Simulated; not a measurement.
# FAs, a composed functional: a self-consistent calculation at fixed positions

Program: an electronic-structure code (development build), plane waves with its own PAW datasets. The system is an isolated atom, molecule or cluster in a periodic box.

## Input

Lengths are in Å, energies in eV and positions fractional. Keys for the starting density, mixing and convergence are left out.

```yaml
crystal:
  lattice:
    - [11.455547, 0.0, 0.0]
    - [0.0, 11.455547, 0.0]
    - [0.0, 0.0, 11.455547]
  atoms:
    - { symbol: F, position: [0.5, 0.5, 0.419957634], spin: 1.0 }
    - { symbol: As, position: [0.5, 0.5, 0.580042366], spin: 1.0 }
kpoints:
  mp_grid: { grid: [1, 1, 1], shift: [0.0, 0.0, 0.0] }
magnetization:
  spin_polarized: true
scf:
  occupations: { method: fermi_dirac, width: 0.0484 }
hamiltonian:
  pseudopotentials: { kind: paw }
  xc: { exchange: r2scan, correlation: pbe }
basis:
  ecutwfc: 500
```

## Result

- Free energy: -5671.3280 eV per cell, -2835.6640 eV per atom (its zero depends on the PAW datasets)
- Energy extrapolated to zero smearing: -5671.3280 eV per cell
- Valence electrons: 22
- k-points at the start of the run: 1
- Spin: collinear
- Total spin moment of the cell: about 2.0 μB

Electrons near each atom are the smooth valence density's integral over a sphere (radii in Å: F 0.96, As 1.40). The spheres may overlap, only waves up to 11 Å⁻¹ are summed, and the values aren't ionic charges. The spin moments are the program's own, from other spheres that don't overlap.

| Atom | Electrons | Spin moment, μB |
|---|---|---|
| F 1 | 6.70 | 0.10 |
| As 2 | 13.84 | 0.32 |

Long-wave Fourier components of the smooth valence density, as its integral over the cell times exp(-iG·r), in electrons:

| h k l | d, Å | Re | Im |
|---|---|---|---|
| 0 0 1 | 11.456 | -18.7 | 3.48 |
| 0 1 0 | 11.456 | -21.3 | 0.00 |
| 1 0 0 | 11.456 | -21.3 | 0.00 |
| 0 1 1 | 8.100 | 18.2 | -3.32 |
| 0 1 -1 | 8.100 | 18.2 | 3.32 |
| 1 0 1 | 8.100 | 18.2 | -3.32 |
| 1 0 -1 | 8.100 | 18.2 | 3.32 |
| 1 1 0 | 8.100 | 20.7 | 0.00 |
| 1 -1 0 | 8.100 | 20.7 | 0.00 |
| 1 1 1 | 6.614 | -17.7 | 3.18 |
| 1 1 -1 | 6.614 | -17.7 | -3.18 |
| 1 -1 1 | 6.614 | -17.7 | 3.18 |
| 1 -1 -1 | 6.614 | -17.7 | -3.18 |
| 0 0 2 | 5.728 | 10.5 | -5.43 |

This state isn't known to be the ground state.
